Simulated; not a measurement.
# Rh3Pa, PBE: a self-consistent calculation at fixed positions

Program: an electronic-structure code (development build), plane waves with its own PAW datasets. The cell matches entry 1523566 of the Crystallography Open Database, at 0.980 times its volume per atom.

## Input

Lengths are in Å, energies in eV and positions fractional. Keys for the starting density, mixing and convergence are left out.

```yaml
crystal:
  lattice:
    - [4.009297, 0.0, 0.0]
    - [0.0, 4.009297, 0.0]
    - [0.0, 0.0, 4.009297]
  atoms:
    - { symbol: Rh, position: [0.0, 0.5, 0.5] }
    - { symbol: Rh, position: [0.5, 0.0, 0.5] }
    - { symbol: Rh, position: [0.5, 0.5, 0.0] }
    - { symbol: Pa, position: [0.0, 0.0, 0.0] }
kpoints:
  mp_grid: { grid: [5, 5, 5], shift: [0.0, 0.0, 0.0] }
magnetization:
  spin_polarized: false
scf:
  occupations: { method: fermi_dirac }
  lower_state_search: "off"
hamiltonian:
  pseudopotentials: { kind: paw }
  xc: pbe
basis:
  ecutwfc: 420
```

## Result

- Free energy: -32860.0129 eV per cell, -8215.0032 eV per atom (its zero depends on the PAW datasets)
- Energy extrapolated to zero smearing: -32859.9518 eV per cell
- Valence electrons: 64
- k-points at the start of the run: 10
- Spin: not polarised

Electrons near each atom are the smooth valence density's integral over a sphere (radii in Å: Rh 1.40, Pa 1.40). The spheres may overlap, only waves up to 11 Å⁻¹ are summed, and the values aren't ionic charges.

| Atom | Electrons |
|---|---|
| Rh 1 | 16.47 |
| Rh 2 | 16.47 |
| Rh 3 | 16.47 |
| Pa 4 | 10.00 |

Long-wave Fourier components of the smooth valence density, as its integral over the cell times exp(-iG·r), in electrons:

| h k l | d, Å | Re | Im |
|---|---|---|---|
| 0 0 1 | 4.009 | -5.86 | 0.00 |
| 0 1 0 | 4.009 | -5.86 | 0.00 |
| 1 0 0 | 4.009 | -5.86 | 0.00 |
| 0 1 1 | 2.835 | -6.00 | 0.00 |
| 0 1 -1 | 2.835 | -6.00 | 0.00 |
| 1 0 1 | 2.835 | -6.00 | 0.00 |
| 1 0 -1 | 2.835 | -6.00 | 0.00 |
| 1 1 0 | 2.835 | -6.00 | 0.00 |
| 1 -1 0 | 2.835 | -6.00 | 0.00 |
| 1 1 1 | 2.315 | 27.0 | 0.00 |
| 1 1 -1 | 2.315 | 27.0 | 0.00 |
| 1 -1 1 | 2.315 | 27.0 | 0.00 |
| 1 -1 -1 | 2.315 | 27.0 | 0.00 |
| 0 0 2 | 2.005 | 21.6 | 0.00 |

This state isn't known to be the ground state.
